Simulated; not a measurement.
# Bi2CaC2O8, r2SCAN: a self-consistent calculation at fixed positions

Program: an electronic-structure code (development build), plane waves with its own PAW datasets. The cell is disordered. It was generated, and needn't be a real material.

## Input

Lengths are in Å, energies in eV and positions fractional. Keys for the starting density, mixing and convergence are left out.

```yaml
crystal:
  lattice:
    - [6.362341, -0.245273, -0.784635]
    - [0.672783, 4.483999, -0.267198]
    - [-0.008209, -0.634014, 5.601916]
  atoms:
    - { symbol: Bi, position: [0.881363, 0.367025, 0.524236] }
    - { symbol: Bi, position: [0.281115, 0.256094, 0.83492] }
    - { symbol: Ca, position: [0.672486, 0.899767, 0.095558] }
    - { symbol: C, position: [0.08188, 0.715394, 0.232023] }
    - { symbol: C, position: [0.568883, 0.084789, 0.55522] }
    - { symbol: O, position: [0.165482, 0.282417, 0.239948] }
    - { symbol: O, position: [0.867303, 0.869459, 0.530817] }
    - { symbol: O, position: [0.561223, 0.684955, 0.636202] }
    - { symbol: O, position: [0.651536, 0.355128, 0.848286] }
    - { symbol: O, position: [0.514516, 0.420619, 0.342227] }
    - { symbol: O, position: [0.887921, 0.364771, 0.089388] }
    - { symbol: O, position: [0.000683, 0.818782, 0.8378] }
    - { symbol: O, position: [0.247687, 0.642241, 0.534575] }
kpoints:
  mp_grid: { grid: [3, 4, 3], shift: [0.0, 0.5, 0.0] }
magnetization:
  spin_polarized: false
scf:
  occupations: { method: fermi_dirac }
  lower_state_search: "off"
hamiltonian:
  pseudopotentials: { kind: paw }
  xc: r2scan
basis:
  ecutwfc: 500
```

## Result

- Free energy: -31663.3502 eV per cell, -2435.6423 eV per atom (its zero depends on the PAW datasets)
- Energy extrapolated to zero smearing: -31663.2350 eV per cell
- Valence electrons: 96
- k-points at the start of the run: 18
- Spin: not polarised

Electrons near each atom are the smooth valence density's integral over a sphere (radii in Å: Bi 1.40, Ca 1.40, C 1.06, O 0.95). The spheres may overlap, only waves up to 11 Å⁻¹ are summed, and the values aren't ionic charges.

| Atom | Electrons |
|---|---|
| Bi 1 | 12.70 |
| Bi 2 | 12.53 |
| Ca 3 | 8.37 |
| C 4 | 3.01 |
| C 5 | 3.20 |
| O 6 | 5.42 |
| O 7 | 5.53 |
| O 8 | 5.43 |
| O 9 | 5.50 |
| O 10 | 5.41 |
| O 11 | 5.43 |
| O 12 | 5.39 |
| O 13 | 5.37 |

Long-wave Fourier components of the smooth valence density, as its integral over the cell times exp(-iG·r), in electrons:

| h k l | d, Å | Re | Im |
|---|---|---|---|
| 1 0 0 | 6.339 | 5.30 | 7.84 |
| 0 0 1 | 5.527 | -8.18 | 7.98 |
| 0 1 0 | 4.455 | -11.7 | -11.2 |
| 1 0 -1 | 4.392 | -4.35 | -0.17 |
| 1 0 1 | 3.972 | 1.19 | -6.35 |
| 1 1 0 | 3.826 | -5.54 | 3.17 |
| 0 1 -1 | 3.772 | 8.17 | -6.59 |
| 1 -1 0 | 3.487 | 4.58 | 1.97 |
| 1 1 -1 | 3.483 | -8.65 | 1.43 |
| 0 1 1 | 3.228 | 6.60 | -4.12 |
| 2 0 0 | 3.170 | -3.29 | -0.53 |
| 1 -1 1 | 3.044 | 13.9 | 0.56 |
| 1 1 1 | 2.891 | -9.68 | 4.14 |
| 2 0 -1 | 2.878 | -0.98 | -6.52 |

This state isn't known to be the ground state.
